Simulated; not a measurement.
# Mo4Se8Ga, PBE: a self-consistent calculation at fixed positions

Program: an electronic-structure code (development build), plane waves with its own PAW datasets. The cell is strained, with displaced atoms. It was generated, and needn't be a real material.

## Input

Lengths are in Å, energies in eV and positions fractional. Keys for the starting density, mixing and convergence are left out.

```yaml
crystal:
  lattice:
    - [3.51181, 2.030823, 5.673126]
    - [-3.515471, 2.035255, 5.67381]
    - [0.002007, -4.054192, 5.669206]
  atoms:
    - { symbol: Mo, position: [0.366536, 0.413911, 0.409212] }
    - { symbol: Mo, position: [0.401364, 0.838617, 0.357634] }
    - { symbol: Mo, position: [0.441736, 0.373399, 0.767646] }
    - { symbol: Mo, position: [0.824488, 0.370939, 0.399144] }
    - { symbol: Se, position: [0.638094, 0.641672, 0.655286] }
    - { symbol: Se, position: [0.663968, 0.068356, 0.639875] }
    - { symbol: Se, position: [0.655442, 0.639807, 0.084354] }
    - { symbol: Se, position: [0.122313, 0.587633, 0.655466] }
    - { symbol: Se, position: [0.149341, 0.101253, 0.152253] }
    - { symbol: Se, position: [0.169518, 0.564375, 0.15148] }
    - { symbol: Se, position: [0.157547, 0.111842, 0.598074] }
    - { symbol: Se, position: [0.582662, 0.133316, 0.14093] }
    - { symbol: Ga, position: [0.972314, 0.029962, 0.00578] }
kpoints:
  mp_grid: { grid: [3, 3, 3], shift: [0.0, 0.0, 0.5] }
magnetization:
  spin_polarized: false
scf:
  occupations: { method: fermi_dirac }
  lower_state_search: "off"
hamiltonian:
  pseudopotentials: { kind: paw }
  xc: pbe
basis:
  ecutwfc: 420
```

## Result

- Free energy: -67361.1388 eV per cell, -5181.6261 eV per atom (its zero depends on the PAW datasets)
- Energy extrapolated to zero smearing: -67361.0479 eV per cell
- Valence electrons: 197
- k-points at the start of the run: 14
- Spin: not polarised

Electrons near each atom are the smooth valence density's integral over a sphere (radii in Å: Mo 1.40, Se 1.40, Ga 1.40). The spheres may overlap, only waves up to 11 Å⁻¹ are summed, and the values aren't ionic charges.

| Atom | Electrons |
|---|---|
| Mo 1 | 13.34 |
| Mo 2 | 13.11 |
| Mo 3 | 13.22 |
| Mo 4 | 12.89 |
| Se 5 | 15.13 |
| Se 6 | 15.50 |
| Se 7 | 15.33 |
| Se 8 | 15.82 |
| Se 9 | 15.47 |
| Se 10 | 15.26 |
| Se 11 | 15.30 |
| Se 12 | 15.41 |
| Ga 13 | 12.39 |

Long-wave Fourier components of the smooth valence density, as the integral over the cell of the density times exp(-iG·r), in electrons:

| h k l | d, Å | Re | Im |
|---|---|---|---|
| 0 1 0 | 5.735 | -7.38 | -14.0 |
| 0 0 1 | 5.729 | -12.8 | -9.84 |
| 1 0 0 | 5.729 | -15.2 | -11.0 |
| 1 1 1 | 5.672 | -12.7 | 5.50 |
| 1 1 0 | 4.954 | 4.77 | -0.58 |
| 1 0 1 | 4.950 | -0.70 | 4.74 |
| 0 1 1 | 4.947 | 9.98 | -1.15 |
| 0 1 -1 | 3.516 | 13.4 | 8.37 |
| 1 -1 0 | 3.514 | 13.3 | 8.27 |
| 1 0 -1 | 3.512 | 17.5 | 7.01 |
| 1 2 1 | 3.489 | 13.4 | 6.09 |
| 2 1 1 | 3.487 | 12.5 | -8.71 |
| 1 1 2 | 3.485 | 17.3 | 0.16 |
| 1 1 -1 | 2.997 | 17.8 | 5.91 |

This state isn't known to be the ground state.
